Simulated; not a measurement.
# Br2CH2, PBE: a self-consistent calculation at fixed positions

Program: an electronic-structure code (development build), plane waves with its own PAW datasets. The cell is a known structure type with other elements put in, then strained and with its atoms displaced. It was generated, and needn't be a real material.

## Input

Lengths are in Å, energies in eV and positions fractional. Keys for the starting density, mixing and convergence are left out.

```yaml
crystal:
  lattice:
    - [-3.21194, 0.001953, 2.052327]
    - [3.255292, 0.001402, 2.119118]
    - [0.021183, 5.806291, 2.090343]
  atoms:
    - { symbol: Br, position: [0.120196, 0.107896, 0.26837] }
    - { symbol: Br, position: [0.373573, 0.381192, 0.723484] }
    - { symbol: C, position: [0.98528, 0.990136, 0.003202] }
    - { symbol: H, position: [0.756737, 0.990002, 0.002227] }
    - { symbol: H, position: [0.993795, 0.763048, 0.996613] }
kpoints:
  mp_grid: { grid: [5, 5, 3], shift: [0.0, 0.0, 0.0] }
magnetization:
  spin_polarized: false
scf:
  occupations: { method: tetrahedron }
  lower_state_search: "off"
hamiltonian:
  pseudopotentials: { kind: paw }
  xc: pbe
basis:
  ecutwfc: 420
```

## Result

- Free energy: -5847.0803 eV per cell, -1169.4161 eV per atom (its zero depends on the PAW datasets)
- Valence electrons: 20
- k-points at the start of the run: 38
- Spin: not polarised

Electrons near each atom are the smooth valence density's integral over a sphere (radii in Å: Br 1.40, C 1.06, H 0.66). The spheres may overlap, only waves up to 11 Å⁻¹ are summed, and the values aren't ionic charges.

| Atom | Electrons |
|---|---|
| Br 1 | 6.26 |
| Br 2 | 6.21 |
| C 3 | 4.76 |
| H 4 | 1.22 |
| H 5 | 1.16 |

Long-wave Fourier components of the smooth valence density, as its integral over the cell times exp(-iG·r), in electrons:

| h k l | d, Å | Re | Im |
|---|---|---|---|
| 0 0 1 | 5.805 | 3.57 | -0.09 |
| 0 1 1 | 3.386 | 3.59 | -3.63 |
| 0 1 0 | 3.384 | 3.48 | -3.54 |
| 1 0 1 | 3.328 | 3.43 | -3.12 |
| 1 0 0 | 3.325 | 3.35 | -3.67 |
| 1 -1 0 | 3.233 | 8.92 | -0.01 |
| 0 0 2 | 2.902 | -1.74 | -0.36 |
| 1 -1 1 | 2.825 | 1.50 | 0.02 |
| 1 -1 -1 | 2.824 | 2.06 | 0.12 |
| 0 1 2 | 2.613 | 2.28 | 4.25 |
| 0 1 -1 | 2.610 | 2.57 | 4.42 |
| 1 0 2 | 2.586 | 2.32 | 4.41 |
| 1 0 -1 | 2.583 | 2.52 | 4.20 |
| 1 -1 2 | 2.160 | -0.43 | -0.08 |

This state isn't known to be the ground state.
